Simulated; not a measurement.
# P8Sc8, PBE: a self-consistent calculation at fixed positions

Program: an electronic-structure code (development build), plane waves with its own PAW datasets. The cell is strained, with displaced atoms. It was generated, and needn't be a real material.

## Input

Lengths are in Å, energies in eV and positions fractional. Keys for the starting density, mixing and convergence are left out.

```yaml
crystal:
  lattice:
    - [0.040837, 5.439717, 5.306196]
    - [5.434885, -0.027637, 5.37467]
    - [5.321807, 5.395113, 0.085441]
  atoms:
    - { symbol: P, position: [0.276464, 0.250684, 0.255808] }
    - { symbol: P, position: [0.234703, 0.23347, 0.768211] }
    - { symbol: P, position: [0.210439, 0.799198, 0.22827] }
    - { symbol: P, position: [0.265125, 0.737075, 0.773407] }
    - { symbol: P, position: [0.705847, 0.243787, 0.281883] }
    - { symbol: P, position: [0.782241, 0.262148, 0.74486] }
    - { symbol: P, position: [0.70586, 0.752593, 0.250382] }
    - { symbol: P, position: [0.728637, 0.771466, 0.747148] }
    - { symbol: Sc, position: [0.974299, 0.009401, 0.976148] }
    - { symbol: Sc, position: [0.01138, 0.012638, 0.485688] }
    - { symbol: Sc, position: [0.998305, 0.490199, 0.006273] }
    - { symbol: Sc, position: [0.978671, 0.501829, 0.497224] }
    - { symbol: Sc, position: [0.455485, 0.996574, 0.022311] }
    - { symbol: Sc, position: [0.484666, 0.008534, 0.500013] }
    - { symbol: Sc, position: [0.524674, 0.517462, 0.953448] }
    - { symbol: Sc, position: [0.535983, 0.465838, 0.479317] }
kpoints:
  mp_grid: { grid: [3, 3, 3], shift: [0.0, 0.5, 0.0] }
magnetization:
  spin_polarized: false
scf:
  occupations: { method: fermi_dirac }
  lower_state_search: "off"
hamiltonian:
  pseudopotentials: { kind: paw }
  xc: pbe
basis:
  ecutwfc: 420
```

## Result

- Free energy: -23152.3628 eV per cell, -1447.0227 eV per atom (its zero depends on the PAW datasets)
- Energy extrapolated to zero smearing: -23152.3354 eV per cell
- Valence electrons: 128
- k-points at the start of the run: 14
- Spin: not polarised

Electrons near each atom are the smooth valence density's integral over a sphere (radii in Å: P 1.39, Sc 1.40). The spheres may overlap, only waves up to 11 Å⁻¹ are summed, and the values aren't ionic charges.

| Atom | Electrons |
|---|---|
| P 1 | 4.67 |
| P 2 | 4.64 |
| P 3 | 4.65 |
| P 4 | 4.65 |
| P 5 | 4.78 |
| P 6 | 4.88 |
| P 7 | 4.66 |
| P 8 | 4.63 |
| Sc 9 | 9.73 |
| Sc 10 | 9.51 |
| Sc 11 | 9.43 |
| Sc 12 | 9.62 |
| Sc 13 | 9.73 |
| Sc 14 | 9.78 |
| Sc 15 | 9.75 |
| Sc 16 | 9.70 |

Long-wave Fourier components of the smooth valence density, as the integral over the cell of the density times exp(-iG·r), in electrons:

| h k l | d, Å | Re | Im |
|---|---|---|---|
| 0 1 0 | 6.272 | 2.03 | -3.20 |
| 1 1 1 | 6.230 | 2.49 | 1.59 |
| 1 0 0 | 6.164 | -1.14 | 2.00 |
| 0 0 1 | 6.096 | -0.04 | 0.26 |
| 1 0 1 | 5.431 | -0.06 | -1.77 |
| 0 1 1 | 5.356 | -0.39 | 1.92 |
| 1 1 0 | 5.296 | -0.04 | -8.91 |
| 1 -1 0 | 3.839 | -0.17 | -5.94 |
| 1 2 1 | 3.821 | -0.41 | -0.03 |
| 2 1 1 | 3.798 | -1.09 | 6.30 |
| 1 1 2 | 3.788 | -1.03 | 7.04 |
| 0 1 -1 | 3.785 | 0.67 | 5.92 |
| 1 0 -1 | 3.713 | 1.36 | -4.02 |
| 1 -1 1 | 3.281 | -3.01 | 7.14 |

This state isn't known to be the ground state.
